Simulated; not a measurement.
# Ce3Pd2Mg3Rh, a composed functional: a self-consistent calculation at fixed positions

Program: an electronic-structure code (development build), plane waves with its own PAW datasets. The cell is a crystal's, with a point defect. It was generated, and needn't be a real material.

## Input

Lengths are in Å, energies in eV and positions fractional. Keys for the starting density, mixing and convergence are left out.

```yaml
crystal:
  lattice:
    - [3.892212, 6.738195, 0.030062]
    - [-3.828737, 6.701547, 0.162758]
    - [-0.070969, 0.059539, 4.170282]
  atoms:
    - { symbol: Ce, position: [0.586014, 0.420181, 0.48768] }
    - { symbol: Ce, position: [0.419093, 0.01028, 0.505556] }
    - { symbol: Ce, position: [0.998037, 0.564257, 0.503652] }
    - { symbol: Pd, position: [0.003616, 0.982577, 0.505881] }
    - { symbol: Mg, position: [0.24393, 0.757124, 0.988316] }
    - { symbol: Mg, position: [0.759401, 0.008486, 0.973097] }
    - { symbol: Mg, position: [0.993792, 0.225669, 0.999836] }
    - { symbol: Rh, position: [0.304453, 0.331436, 0.98648] }
    - { symbol: Pd, position: [0.674972, 0.675294, 0.992133] }
kpoints:
  mp_grid: { grid: [3, 3, 4], shift: [0.5, 0.0, 0.5] }
magnetization:
  spin_polarized: false
scf:
  occupations: { method: fermi_dirac, width: 0.0292 }
  lower_state_search: "off"
hamiltonian:
  pseudopotentials: { kind: paw }
  xc: { exchange: b88, correlation: pbe }
basis:
  ecutwfc: 420
```

## Result

- Free energy: -45985.9255 eV per cell, -5109.5473 eV per atom (its zero depends on the PAW datasets)
- Energy extrapolated to zero smearing: -45985.8918 eV per cell
- Valence electrons: 119
- k-points at the start of the run: 18
- Spin: not polarised

Electrons near each atom are the smooth valence density's integral over a sphere (radii in Å: Ce 1.40, Pd 1.40, Mg 1.40, Rh 1.40). The spheres may overlap, only waves up to 11 Å⁻¹ are summed, and the values aren't ionic charges.

| Atom | Electrons |
|---|---|
| Ce 1 | 9.26 |
| Ce 2 | 9.30 |
| Ce 3 | 9.31 |
| Pd 4 | 17.30 |
| Mg 5 | 8.98 |
| Mg 6 | 9.00 |
| Mg 7 | 9.02 |
| Rh 8 | 16.17 |
| Pd 9 | 17.27 |

Long-wave Fourier components of the smooth valence density, as its integral over the cell times exp(-iG·r), in electrons:

| h k l | d, Å | Re | Im |
|---|---|---|---|
| 1 0 0 | 6.721 | 6.75 | 0.43 |
| 1 1 0 | 6.718 | 0.41 | -1.00 |
| 0 1 0 | 6.663 | 4.55 | 1.10 |
| 0 0 1 | 4.167 | 16.4 | 4.23 |
| 2 1 0 | 3.891 | 25.9 | 0.46 |
| 1 -1 0 | 3.859 | 25.0 | 3.79 |
| 1 2 0 | 3.856 | 26.6 | 6.24 |
| 0 1 1 | 3.605 | -11.9 | 1.68 |
| 1 1 1 | 3.588 | -15.7 | -2.82 |
| 1 0 -1 | 3.567 | -10.7 | 0.23 |
| 1 0 1 | 3.517 | -10.6 | 0.85 |
| 1 1 -1 | 3.496 | -12.4 | -1.55 |
| 0 1 -1 | 3.465 | -10.7 | -1.26 |
| 2 0 0 | 3.361 | -0.46 | -2.56 |

This state isn't known to be the ground state.
